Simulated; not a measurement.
# SrAs2Cu4, r2SCAN with spin-orbit coupling: a self-consistent calculation at fixed positions

Program: an electronic-structure code (development build), plane waves with its own PAW datasets. The cell is strained, with displaced atoms. It was generated, and needn't be a real material.

## Input

Lengths are in Å, energies in eV and positions fractional. Keys for the starting density, mixing and convergence are left out.

```yaml
crystal:
  lattice:
    - [2.082949, 3.555412, 0.015392]
    - [-2.066109, 3.545689, 0.007858]
    - [0.008399, -2.342066, 7.662534]
  atoms:
    - { symbol: Sr, position: [0.018185, 0.950537, 0.037229] }
    - { symbol: As, position: [0.384686, 0.202375, 0.761389] }
    - { symbol: As, position: [0.695937, 0.80193, 0.268686] }
    - { symbol: Cu, position: [0.103024, 0.18099, 0.475198] }
    - { symbol: Cu, position: [0.828174, 0.891996, 0.591047] }
    - { symbol: Cu, position: [0.322239, 0.522261, 0.327124] }
    - { symbol: Cu, position: [0.612336, 0.533867, 0.705953] }
kpoints:
  mp_grid: { grid: [5, 5, 3], shift: [0.5, 0.5, 0.5] }
magnetization:
  noncollinear: true
  spin_orbit: true
scf:
  occupations: { method: gaussian, width: 0.0401 }
hamiltonian:
  pseudopotentials: { kind: paw_fr }
  xc: r2scan
basis:
  ecutwfc: 500
```

## Result

- Free energy: -39793.6314 eV per cell, -5684.8045 eV per atom (its zero depends on the PAW datasets)
- Energy extrapolated to zero smearing: -39793.6309 eV per cell
- Valence electrons: 116
- k-points at the start of the run: 38
- Spin: spinor wavefunctions, with every site's spin moment under 0.01 μB

Electrons near each atom are the smooth valence density's integral over a sphere (radii in Å: Sr 1.40, As 1.40, Cu 1.40). The spheres may overlap, only waves up to 11 Å⁻¹ are summed, and the values aren't ionic charges.

| Atom | Electrons |
|---|---|
| Sr 1 | 8.15 |
| As 2 | 14.64 |
| As 3 | 14.45 |
| Cu 4 | 18.79 |
| Cu 5 | 18.96 |
| Cu 6 | 18.81 |
| Cu 7 | 18.94 |

Long-wave Fourier components of the smooth valence density, as its integral over the cell times exp(-iG·r), in electrons:

| h k l | d, Å | Re | Im |
|---|---|---|---|
| 0 0 1 | 7.670 | -38.8 | 6.46 |
| 0 0 2 | 3.835 | -18.3 | -3.26 |
| 1 0 0 | 3.550 | -5.53 | 2.95 |
| 0 1 0 | 3.533 | 0.15 | 2.72 |
| 1 1 -1 | 3.506 | -2.09 | 0.37 |
| 1 0 -1 | 3.421 | 6.40 | 8.22 |
| 0 1 -1 | 3.414 | -13.0 | 0.38 |
| 1 1 0 | 3.399 | -3.19 | 7.18 |
| 1 0 1 | 3.054 | -20.1 | -9.21 |
| 0 1 1 | 3.037 | 10.7 | 6.22 |
| 1 1 -2 | 3.013 | 5.19 | -6.91 |
| 0 1 -2 | 2.823 | 16.0 | 2.38 |
| 1 0 -2 | 2.822 | 12.3 | -0.75 |
| 1 1 1 | 2.820 | 10.3 | 1.52 |

This state isn't known to be the ground state.
